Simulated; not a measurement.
# HgO2Rb2, r2SCAN: a self-consistent calculation at fixed positions

Program: an electronic-structure code (development build), plane waves with its own PAW datasets. The cell is strained, with displaced atoms. It was generated, and needn't be a real material.

## Input

Lengths are in Å, energies in eV and positions fractional. Keys for the starting density, mixing and convergence are left out.

```yaml
crystal:
  lattice:
    - [-0.140926, 4.114784, 0.021827]
    - [4.323733, -0.140926, -0.028068]
    - [2.139684, 1.949384, -6.800837]
  atoms:
    - { symbol: Hg, position: [0.020823, 0.946274, 0.998339] }
    - { symbol: O, position: [0.139749, 0.129511, 0.705466] }
    - { symbol: O, position: [0.885304, 0.848979, 0.288803] }
    - { symbol: Rb, position: [0.333179, 0.302404, 0.335479] }
    - { symbol: Rb, position: [0.633187, 0.630524, 0.672916] }
kpoints:
  mp_grid: { grid: [5, 5, 3], shift: [0.5, 0.5, 0.0] }
magnetization:
  spin_polarized: false
scf:
  occupations: { method: fermi_dirac }
  lower_state_search: "off"
hamiltonian:
  pseudopotentials: { kind: paw }
  xc: r2scan
basis:
  ecutwfc: 500
```

## Result

- Free energy: -21521.3136 eV per cell, -4304.2627 eV per atom (its zero depends on the PAW datasets)
- Energy extrapolated to zero smearing: -21521.3136 eV per cell
- Valence electrons: 50
- k-points at the start of the run: 38
- Spin: not polarised

Electrons near each atom are the smooth valence density's integral over a sphere (radii in Å: Hg 1.40, O 0.95, Rb 1.40). The spheres may overlap, only waves up to 11 Å⁻¹ are summed, and the values aren't ionic charges.

| Atom | Electrons |
|---|---|
| Hg 1 | 18.84 |
| O 2 | 5.61 |
| O 3 | 5.60 |
| Rb 4 | 7.51 |
| Rb 5 | 7.50 |

Long-wave Fourier components of the smooth valence density, as the integral over the cell of the density times exp(-iG·r), in electrons:

| h k l | d, Å | Re | Im |
|---|---|---|---|
| 0 0 1 | 6.797 | 7.55 | 0.32 |
| 0 1 1 | 4.129 | 15.0 | 4.73 |
| 0 1 0 | 4.098 | 15.4 | 4.29 |
| 1 0 0 | 3.943 | 15.6 | -3.22 |
| 1 0 1 | 3.921 | 15.5 | -2.47 |
| 0 0 2 | 3.398 | -0.14 | 0.24 |
| 0 1 2 | 3.146 | 12.1 | 5.04 |
| 0 1 -1 | 3.105 | 12.1 | 5.75 |
| 1 -1 0 | 3.080 | 29.0 | -8.00 |
| 1 0 -1 | 3.059 | 13.0 | 0.09 |
| 1 0 2 | 3.028 | 12.1 | -0.57 |
| 1 1 1 | 2.881 | 28.0 | 4.90 |
| 1 -1 -1 | 2.823 | 5.78 | -4.93 |
| 1 -1 1 | 2.788 | 3.35 | -4.22 |

This state isn't known to be the ground state.
